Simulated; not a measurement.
# Cu4O8Rb4, PBE +U: a self-consistent calculation at fixed positions

Program: an electronic-structure code (development build), plane waves with its own PAW datasets. The cell matches entry 1527506 of the Crystallography Open Database, at 0.984 times its volume per atom.

## Input

Lengths are in Å, energies in eV and positions fractional. Keys for the starting density, mixing and convergence are left out.

```yaml
crystal:
  lattice:
    - [4.75374703, 0.0, 0.0]
    - [2.37687351, -5.97699155, -5.40017706]
    - [2.37687351, 5.97699155, -5.40017706]
  atoms:
    - { symbol: Cu, position: [0.125, 0.875, 0.875] }
    - { symbol: Cu, position: [0.625, 0.375, 0.375] }
    - { symbol: Cu, position: [0.375, 0.625, 0.625] }
    - { symbol: Cu, position: [0.875, 0.125, 0.125] }
    - { symbol: O, position: [0.0, 0.896, 0.104] }
    - { symbol: O, position: [0.5, 0.396, 0.604] }
    - { symbol: O, position: [0.25, 0.854, 0.646] }
    - { symbol: O, position: [0.75, 0.354, 0.146] }
    - { symbol: O, position: [0.0, 0.104, 0.896] }
    - { symbol: O, position: [0.5, 0.604, 0.396] }
    - { symbol: O, position: [0.25, 0.646, 0.854] }
    - { symbol: O, position: [0.75, 0.146, 0.354] }
    - { symbol: Rb, position: [0.125, 0.567, 0.183] }
    - { symbol: Rb, position: [0.625, 0.067, 0.683] }
    - { symbol: Rb, position: [0.375, 0.933, 0.317] }
    - { symbol: Rb, position: [0.875, 0.433, 0.817] }
kpoints:
  mp_grid: { grid: [4, 3, 3], shift: [0.0, 0.5, 0.5] }
magnetization:
  spin_polarized: true
scf:
  occupations: { method: cold, width: 0.0104 }
hamiltonian:
  pseudopotentials: { kind: paw }
  xc: pbe
  hubbard:
    projectors: all-electron-ortho-atomic
    sites: [{ species: Cu, l: d, u_eff: 5.02 }]
basis:
  ecutwfc: 420
```

## Result

- Free energy: -44100.2819 eV per cell, -2756.2676 eV per atom (its zero depends on the PAW datasets)
- Energy extrapolated to zero smearing: -44100.2819 eV per cell
- Valence electrons: 160
- k-points at the start of the run: 14
- Spin: collinear, with every site's spin moment under 0.01 μB

Electrons near each atom are the smooth valence density's integral over a sphere (radii in Å: Cu 1.40, O 0.95, Rb 1.40). The spheres may overlap, only waves up to 11 Å⁻¹ are summed, and the values aren't ionic charges.

| Atom | Electrons |
|---|---|
| Cu 1 | 19.89 |
| Cu 2 | 19.89 |
| Cu 3 | 19.89 |
| Cu 4 | 19.89 |
| O 5 | 5.61 |
| O 6 | 5.61 |
| O 7 | 5.61 |
| O 8 | 5.61 |
| O 9 | 5.61 |
| O 10 | 5.61 |
| O 11 | 5.61 |
| O 12 | 5.61 |
| Rb 13 | 7.50 |
| Rb 14 | 7.50 |
| Rb 15 | 7.50 |
| Rb 16 | 7.50 |

Long-wave Fourier components of the smooth valence density, as its integral over the cell times exp(-iG·r), in electrons:

| h k l | d, Å | Re | Im |
|---|---|---|---|
| 0 1 -1 | 5.977 | 60.4 | 0.00 |
| 1 0 1 | 4.417 | 91.1 | 0.00 |
| 1 1 0 | 4.417 | 91.1 | 0.00 |
| 0 0 2 | 4.007 | -15.1 | 0.00 |
| 0 2 0 | 4.007 | 15.1 | 0.00 |
| 1 0 -1 | 3.419 | 18.3 | 0.00 |
| 1 -1 0 | 3.419 | -18.3 | 0.00 |
| 1 1 2 | 3.419 | 18.3 | 0.00 |
| 1 2 1 | 3.419 | -18.3 | 0.00 |
| 1 2 -1 | 3.054 | 59.3 | 0.00 |
| 1 -1 2 | 3.054 | 59.3 | 0.00 |
| 0 2 -2 | 2.989 | 28.0 | 0.00 |
| 0 2 2 | 2.700 | -35.7 | 0.00 |
| 1 1 -2 | 2.658 | -6.53 | 0.00 |

This state isn't known to be the ground state.
